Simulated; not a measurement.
# PtCoP6, a composed functional: a self-consistent calculation at fixed positions

Program: an electronic-structure code (development build), plane waves with its own PAW datasets. The cell is a known structure type with other elements put in, at an estimated volume. It was generated, and needn't be a real material.

## Input

Lengths are in Å, energies in eV and positions fractional. Keys for the starting density, mixing and convergence are left out.

```yaml
crystal:
  lattice:
    - [5.634987, 0.0, 0.0]
    - [-2.817494, 4.880045, 0.0]
    - [0.0, -3.25336, 5.187941]
  atoms:
    - { symbol: Pt, position: [0.0, 0.0, 0.0] }
    - { symbol: Co, position: [0.5, 0.0, 0.5] }
    - { symbol: P, position: [0.236, 0.876, 0.751] }
    - { symbol: P, position: [0.875, 0.111, 0.751] }
    - { symbol: P, position: [0.64, 0.515, 0.751] }
    - { symbol: P, position: [0.764, 0.124, 0.249] }
    - { symbol: P, position: [0.125, 0.889, 0.249] }
    - { symbol: P, position: [0.36, 0.485, 0.249] }
kpoints:
  mp_grid: { grid: [4, 4, 4], shift: [0.0, 0.0, 0.5] }
magnetization:
  spin_polarized: false
scf:
  occupations: { method: cold, width: 0.1387 }
  lower_state_search: "off"
hamiltonian:
  pseudopotentials: { kind: paw }
  xc: { exchange: { pbe: 0.21, rpw86: 0.79 }, correlation: pbesol }
basis:
  ecutwfc: 420
```

## Result

- Free energy: -22353.8519 eV per cell, -2794.2315 eV per atom (its zero depends on the PAW datasets)
- Energy extrapolated to zero smearing: -22353.8559 eV per cell
- Valence electrons: 65
- k-points at the start of the run: 12
- Spin: not polarised

Electrons near each atom are the smooth valence density's integral over a sphere (radii in Å: Pt 1.40, Co 1.39, P 1.39). The spheres may overlap, only waves up to 11 Å⁻¹ are summed, and the values aren't ionic charges.

| Atom | Electrons |
|---|---|
| Pt 1 | 18.55 |
| Co 2 | 17.51 |
| P 3 | 4.74 |
| P 4 | 4.74 |
| P 5 | 4.74 |
| P 6 | 4.74 |
| P 7 | 4.74 |
| P 8 | 4.74 |

Long-wave Fourier components of the smooth valence density, as its integral over the cell times exp(-iG·r), in electrons:

| h k l | d, Å | Re | Im |
|---|---|---|---|
| 0 0 1 | 5.188 | -0.23 | 0.00 |
| 1 -1 0 | 4.657 | 0.40 | 0.00 |
| 0 1 -1 | 4.657 | 0.40 | 0.00 |
| 1 0 0 | 4.657 | 0.40 | 0.00 |
| 1 0 -1 | 4.134 | 30.5 | 0.00 |
| 1 -1 1 | 4.134 | 30.5 | 0.00 |
| 0 1 0 | 4.134 | 30.5 | 0.00 |
| 0 1 -2 | 3.042 | 22.0 | 0.00 |
| 1 0 1 | 3.042 | 22.0 | 0.00 |
| 1 -1 -1 | 3.042 | 22.0 | 0.00 |
| 1 1 -1 | 2.817 | 18.3 | 0.00 |
| 1 -2 1 | 2.817 | 18.3 | 0.00 |
| 2 -1 0 | 2.817 | 18.3 | 0.00 |
| 1 0 -2 | 2.624 | -2.63 | 0.00 |

This state isn't known to be the ground state.
